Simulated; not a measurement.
# O2SbLi, r2SCAN: a self-consistent calculation at fixed positions

Program: an electronic-structure code (development build), plane waves with its own PAW datasets. The cell is a known structure type with other elements put in, then strained and with its atoms displaced. It was generated, and needn't be a real material.

## Input

Lengths are in Å, energies in eV and positions fractional. Keys for the starting density, mixing and convergence are left out.

```yaml
crystal:
  lattice:
    - [3.190418, -0.005068, 0.089583]
    - [-1.599598, 2.747461, -0.039679]
    - [-1.448296, 0.927288, 5.271717]
  atoms:
    - { symbol: O, position: [0.284947, 0.848403, 0.663119] }
    - { symbol: O, position: [0.796624, 0.308728, 0.239994] }
    - { symbol: Sb, position: [0.507184, 0.478566, 0.532512] }
    - { symbol: Li, position: [0.0543, 0.026854, 0.012731] }
kpoints:
  mp_grid: { grid: [7, 7, 4], shift: [0.5, 0.0, 0.5] }
magnetization:
  spin_polarized: false
scf:
  occupations: { method: cold, width: 0.1897 }
  lower_state_search: "off"
hamiltonian:
  pseudopotentials: { kind: paw }
  xc: r2scan
basis:
  ecutwfc: 500
```

## Result

- Free energy: -7838.3341 eV per cell, -1959.5835 eV per atom (its zero depends on the PAW datasets)
- Energy extrapolated to zero smearing: -7838.3341 eV per cell
- Valence electrons: 30
- k-points at the start of the run: 98
- Spin: not polarised

Electrons near each atom are the smooth valence density's integral over a sphere (radii in Å: O 0.95, Sb 1.40, Li 1.40). The spheres may overlap, only waves up to 11 Å⁻¹ are summed, and the values aren't ionic charges.

| Atom | Electrons |
|---|---|
| O 1 | 6.03 |
| O 2 | 5.64 |
| Sb 3 | 13.95 |
| Li 4 | 2.77 |

Long-wave Fourier components of the smooth valence density, as the integral over the cell of the density times exp(-iG·r), in electrons:

| h k l | d, Å | Re | Im |
|---|---|---|---|
| 0 0 1 | 5.309 | -12.0 | 1.32 |
| 1 0 0 | 2.735 | -6.24 | -0.21 |
| 0 1 0 | 2.703 | -5.37 | -1.74 |
| 1 -1 -1 | 2.698 | -5.74 | -0.43 |
| 0 0 2 | 2.654 | 2.96 | -7.73 |
| 1 -1 0 | 2.646 | 1.56 | -3.66 |
| 0 1 1 | 2.598 | 1.48 | 0.48 |
| 1 0 -1 | 2.562 | 2.59 | 4.95 |
| 1 0 1 | 2.319 | 15.3 | -2.13 |
| 0 1 -1 | 2.256 | 12.6 | -2.71 |
| 1 -1 -2 | 2.220 | 14.3 | -0.87 |
| 1 -1 1 | 2.136 | -2.17 | 3.27 |
| 0 1 2 | 2.083 | -2.30 | 1.39 |
| 1 0 -2 | 2.033 | -2.36 | -4.38 |

This state isn't known to be the ground state.
